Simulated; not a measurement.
# Si2Ru2Tb, PBE: a self-consistent calculation at fixed positions

Program: an electronic-structure code (development build), plane waves with its own PAW datasets. The cell is a known structure type with other elements put in, then strained and with its atoms displaced. It was generated, and needn't be a real material.

## Input

Lengths are in Å, energies in eV and positions fractional. Keys for the starting density, mixing and convergence are left out.

```yaml
crystal:
  lattice:
    - [0.010821, 4.090586, -0.024248]
    - [4.101371, 0.010821, 0.01379]
    - [2.038812, 2.081094, -4.97509]
  atoms:
    - { symbol: Si, position: [0.366771, 0.360479, 0.242888] }
    - { symbol: Si, position: [0.62095, 0.621342, 0.723338] }
    - { symbol: Ru, position: [0.764611, 0.246901, 0.501418] }
    - { symbol: Ru, position: [0.281158, 0.761311, 0.499478] }
    - { symbol: Tb, position: [0.968289, 0.954077, 0.026876] }
kpoints:
  mp_grid: { grid: [5, 5, 4], shift: [0.5, 0.0, 0.0] }
magnetization:
  spin_polarized: false
scf:
  occupations: { method: fermi_dirac }
  lower_state_search: "off"
hamiltonian:
  pseudopotentials: { kind: paw }
  xc: pbe
basis:
  ecutwfc: 420
```

## Result

- Free energy: -22971.2958 eV per cell, -4594.2592 eV per atom (its zero depends on the PAW datasets)
- Energy extrapolated to zero smearing: -22970.8555 eV per cell
- Valence electrons: 59
- k-points at the start of the run: 51
- Spin: not polarised

Electrons near each atom are the smooth valence density's integral over a sphere (radii in Å: Si 1.40, Ru 1.40, Tb 1.40). The spheres may overlap, only waves up to 11 Å⁻¹ are summed, and the values aren't ionic charges.

| Atom | Electrons |
|---|---|
| Si 1 | 3.91 |
| Si 2 | 4.20 |
| Ru 3 | 15.51 |
| Ru 4 | 15.54 |
| Tb 5 | 16.87 |

Long-wave Fourier components of the smooth valence density, as its integral over the cell times exp(-iG·r), in electrons:

| h k l | d, Å | Re | Im |
|---|---|---|---|
| 0 0 1 | 4.970 | -11.6 | -2.55 |
| 0 1 0 | 3.800 | 11.6 | 3.72 |
| 1 0 1 | 3.799 | 12.2 | -0.09 |
| 0 1 1 | 3.782 | 10.1 | 1.25 |
| 1 0 0 | 3.767 | 9.56 | 2.77 |
| 1 1 1 | 2.904 | -5.72 | 7.27 |
| 1 -1 0 | 2.888 | -5.36 | 1.19 |
| 1 0 2 | 2.590 | 10.5 | -1.04 |
| 0 1 -1 | 2.586 | 9.38 | 4.50 |
| 0 1 2 | 2.568 | 11.7 | -0.23 |
| 1 0 -1 | 2.559 | 11.4 | 3.47 |
| 1 -1 1 | 2.512 | 25.4 | -4.48 |
| 1 1 2 | 2.511 | 25.4 | -1.36 |
| 1 1 0 | 2.503 | 24.3 | 1.89 |

This state isn't known to be the ground state.
